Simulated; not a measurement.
# Hf4Co8Sn4, PBE: a self-consistent calculation at fixed positions

Program: an electronic-structure code (development build), plane waves with its own PAW datasets. The cell is strained, with displaced atoms. It was generated, and needn't be a real material.

## Input

Lengths are in Å, energies in eV and positions fractional. Keys for the starting density, mixing and convergence are left out.

```yaml
crystal:
  lattice:
    - [-3.190454, 3.18651, 6.094613]
    - [3.129133, -3.050148, 5.995771]
    - [3.207641, 3.166177, 0.01876]
  atoms:
    - { symbol: Hf, position: [0.00125, 0.998463, 0.00555] }
    - { symbol: Hf, position: [0.998357, 0.50185, 0.499364] }
    - { symbol: Hf, position: [0.504209, 0.004707, 0.503924] }
    - { symbol: Hf, position: [0.494018, 0.508037, 0.005996] }
    - { symbol: Co, position: [0.138255, 0.121182, 0.507819] }
    - { symbol: Co, position: [0.133248, 0.6237, 0.994605] }
    - { symbol: Co, position: [0.628318, 0.122984, 0.99611] }
    - { symbol: Co, position: [0.625321, 0.627978, 0.496191] }
    - { symbol: Co, position: [0.37229, 0.375448, 0.49361] }
    - { symbol: Co, position: [0.37044, 0.878188, 0.016293] }
    - { symbol: Co, position: [0.881271, 0.372348, 0.991087] }
    - { symbol: Co, position: [0.880468, 0.877401, 0.482764] }
    - { symbol: Sn, position: [0.249042, 0.25244, 0.988372] }
    - { symbol: Sn, position: [0.251419, 0.757529, 0.499629] }
    - { symbol: Sn, position: [0.751902, 0.249705, 0.489213] }
    - { symbol: Sn, position: [0.753967, 0.750769, 0.980185] }
kpoints:
  mp_grid: { grid: [3, 3, 4], shift: [0.5, 0.0, 0.0] }
magnetization:
  spin_polarized: false
scf:
  occupations: { method: fermi_dirac }
  lower_state_search: "off"
hamiltonian:
  pseudopotentials: { kind: paw }
  xc: pbe
basis:
  ecutwfc: 420
```

## Result

- Free energy: -127996.6457 eV per cell, -7999.7904 eV per atom (its zero depends on the PAW datasets)
- Energy extrapolated to zero smearing: -127996.3517 eV per cell
- Valence electrons: 296
- k-points at the start of the run: 19
- Spin: not polarised

Electrons near each atom are the smooth valence density's integral over a sphere (radii in Å: Hf 1.40, Co 1.39, Sn 1.40). The spheres may overlap, only waves up to 11 Å⁻¹ are summed, and the values aren't ionic charges.

| Atom | Electrons |
|---|---|
| Hf 1 | 24.17 |
| Hf 2 | 24.14 |
| Hf 3 | 24.17 |
| Hf 4 | 24.13 |
| Co 5 | 16.91 |
| Co 6 | 16.92 |
| Co 7 | 16.90 |
| Co 8 | 16.89 |
| Co 9 | 16.89 |
| Co 10 | 16.91 |
| Co 11 | 16.89 |
| Co 12 | 16.93 |
| Sn 13 | 12.56 |
| Sn 14 | 12.57 |
| Sn 15 | 12.51 |
| Sn 16 | 12.52 |

Long-wave Fourier components of the smooth valence density, as the integral over the cell of the density times exp(-iG·r), in electrons:

| h k l | d, Å | Re | Im |
|---|---|---|---|
| 1 0 0 | 7.234 | 0.47 | -2.81 |
| 0 1 0 | 7.078 | 1.60 | 0.97 |
| 1 1 0 | 6.044 | -0.09 | 0.74 |
| 0 0 1 | 4.506 | -0.10 | -1.39 |
| 1 -1 0 | 4.438 | -0.09 | 0.88 |
| 1 0 -1 | 3.834 | 1.06 | -2.41 |
| 0 1 1 | 3.829 | 1.12 | -0.14 |
| 1 0 1 | 3.816 | 1.09 | -0.16 |
| 0 1 -1 | 3.775 | -2.42 | 1.89 |
| 2 1 0 | 3.701 | -1.25 | -1.66 |
| 1 2 0 | 3.638 | 1.28 | 3.87 |
| 1 1 1 | 3.628 | 42.0 | -4.65 |
| 2 0 0 | 3.617 | 36.2 | 1.46 |
| 1 1 -1 | 3.598 | 40.2 | 4.23 |

This state isn't known to be the ground state. Spin polarisation was switched off, and a magnetic state may lie much lower.
